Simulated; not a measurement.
# Y2S6, r2SCAN: a self-consistent calculation at fixed positions

Program: an electronic-structure code (development build), plane waves with its own PAW datasets. The system is an isolated atom, molecule or cluster in a periodic box.

## Input

Lengths are in Å, energies in eV and positions fractional. Keys for the starting density, mixing and convergence are left out.

```yaml
crystal:
  lattice:
    - [15.751291, 0.0, 0.0]
    - [0.0, 15.751291, 0.0]
    - [0.0, 0.0, 15.751291]
  atoms:
    - { symbol: "Y", position: [0.5, 0.5, 0.5] }
    - { symbol: S, position: [0.378237407, 0.570299752, 0.589811254] }
    - { symbol: S, position: [0.378237407, 0.429700248, 0.410188746] }
    - { symbol: S, position: [0.5, 0.359400619, 0.589811254] }
    - { symbol: S, position: [0.621762593, 0.570299752, 0.589811254] }
    - { symbol: S, position: [0.621762593, 0.429700248, 0.410188746] }
    - { symbol: S, position: [0.5, 0.640599381, 0.410188746] }
    - { symbol: "Y", position: [0.743525186, 0.5, 0.5] }
kpoints:
  mp_grid: { grid: [1, 1, 1], shift: [0.0, 0.0, 0.0] }
magnetization:
  spin_polarized: false
scf:
  occupations: { method: fermi_dirac, width: 0.018 }
  lower_state_search: "off"
hamiltonian:
  pseudopotentials: { kind: paw }
  xc: r2scan
basis:
  ecutwfc: 500
```

## Result

- Free energy: -13150.2543 eV per cell, -1643.7818 eV per atom (its zero depends on the PAW datasets)
- Energy extrapolated to zero smearing: -13150.2316 eV per cell
- Valence electrons: 58
- k-points at the start of the run: 1
- Spin: not polarised

Electrons near each atom are the smooth valence density's integral over a sphere (radii in Å: Y 1.40, S 1.32). The spheres may overlap, only waves up to 11 Å⁻¹ are summed, and the values aren't ionic charges.

| Atom | Electrons |
|---|---|
| Y 1 | 9.00 |
| S 2 | 4.91 |
| S 3 | 4.91 |
| S 4 | 4.93 |
| S 5 | 5.20 |
| S 6 | 5.20 |
| S 7 | 4.93 |
| Y 8 | 8.77 |

Long-wave Fourier components of the smooth valence density, as its integral over the cell times exp(-iG·r), in electrons:

| h k l | d, Å | Re | Im |
|---|---|---|---|
| 0 0 1 | 15.751 | -50.5 | 0.00 |
| 0 1 0 | 15.751 | -49.4 | 0.00 |
| 1 0 0 | 15.751 | -40.3 | 10.0 |
| 0 1 1 | 11.138 | 42.9 | 0.00 |
| 0 1 -1 | 11.138 | 44.1 | 0.00 |
| 1 0 1 | 11.138 | 34.6 | -9.68 |
| 1 0 -1 | 11.138 | 34.6 | -9.68 |
| 1 1 0 | 11.138 | 33.1 | -9.73 |
| 1 -1 0 | 11.138 | 33.1 | -9.73 |
| 1 1 1 | 9.094 | -29.6 | 9.27 |
| 1 1 -1 | 9.094 | -27.7 | 9.54 |
| 1 -1 1 | 9.094 | -27.7 | 9.54 |
| 1 -1 -1 | 9.094 | -29.6 | 9.27 |
| 0 0 2 | 7.876 | 32.3 | 0.00 |

This state isn't known to be the ground state.
